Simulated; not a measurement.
# Ce4Pd4Pb2, PBE: a self-consistent calculation at fixed positions

Program: an electronic-structure code (development build), plane waves with its own PAW datasets. The cell is a slab in vacuum. It was generated, and needn't be a real material.

## Input

Lengths are in Å, energies in eV and positions fractional. Keys for the starting density, mixing and convergence are left out.

```yaml
crystal:
  lattice:
    - [7.94208, 0.0, 0.0]
    - [0.001515, 3.890394, 0.0]
    - [0.0, 0.0, 17.932177]
  atoms:
    - { symbol: Ce, position: [0.680361, 0.408112, 0.048137] }
    - { symbol: Ce, position: [0.193431, 0.525599, 0.115627] }
    - { symbol: Ce, position: [0.327622, 0.517677, 0.309786] }
    - { symbol: Ce, position: [0.851776, 0.431294, 0.26715] }
    - { symbol: Pd, position: [0.905844, 0.970311, 0.13911] }
    - { symbol: Pd, position: [0.407908, 0.033452, 0.030421] }
    - { symbol: Pd, position: [0.110694, 0.956413, 0.221045] }
    - { symbol: Pd, position: [0.590168, 0.109914, 0.363893] }
    - { symbol: Pb, position: [0.002703, 0.993338, 0.415031] }
    - { symbol: Pb, position: [0.492701, 0.977068, 0.214455] }
kpoints:
  mp_grid: { grid: [3, 5, 1], shift: [0.5, 0.5, 0.0] }
magnetization:
  spin_polarized: false
scf:
  occupations: { method: fermi_dirac }
  lower_state_search: "off"
hamiltonian:
  pseudopotentials: { kind: paw }
  xc: pbe
basis:
  ecutwfc: 420
```

## Result

- Free energy: -78006.2213 eV per cell, -7800.6221 eV per atom (its zero depends on the PAW datasets)
- Energy extrapolated to zero smearing: -78005.7052 eV per cell
- Valence electrons: 148
- k-points at the start of the run: 8
- Spin: not polarised

Electrons near each atom are the smooth valence density's integral over a sphere (radii in Å: Ce 1.40, Pd 1.40, Pb 1.40). The spheres may overlap, only waves up to 11 Å⁻¹ are summed, and the values aren't ionic charges.

| Atom | Electrons |
|---|---|
| Ce 1 | 9.35 |
| Ce 2 | 9.44 |
| Ce 3 | 9.46 |
| Ce 4 | 9.35 |
| Pd 5 | 17.64 |
| Pd 6 | 17.26 |
| Pd 7 | 17.81 |
| Pd 8 | 17.17 |
| Pb 9 | 11.94 |
| Pb 10 | 12.23 |

Long-wave Fourier components of the smooth valence density, as its integral over the cell times exp(-iG·r), in electrons:

| h k l | d, Å | Re | Im |
|---|---|---|---|
| 0 0 1 | 17.932 | 25.8 | -102 |
| 0 0 2 | 8.966 | -19.1 | -13.8 |
| 1 0 0 | 7.942 | -0.91 | -3.66 |
| 1 0 1 | 7.262 | -9.79 | -13.7 |
| 1 0 -1 | 7.262 | -4.41 | -0.11 |
| 0 0 3 | 5.977 | 9.12 | -16.3 |
| 1 0 2 | 5.945 | -19.7 | -9.69 |
| 1 0 -2 | 5.945 | -6.80 | 16.8 |
| 1 0 3 | 4.776 | -27.2 | 3.81 |
| 1 0 -3 | 4.776 | -46.0 | 0.60 |
| 0 0 4 | 4.483 | -2.78 | -2.26 |
| 2 0 0 | 3.971 | 23.5 | 2.38 |
| 1 0 4 | 3.904 | -9.72 | 12.2 |
| 1 0 -4 | 3.904 | -12.2 | -40.8 |

This state isn't known to be the ground state.
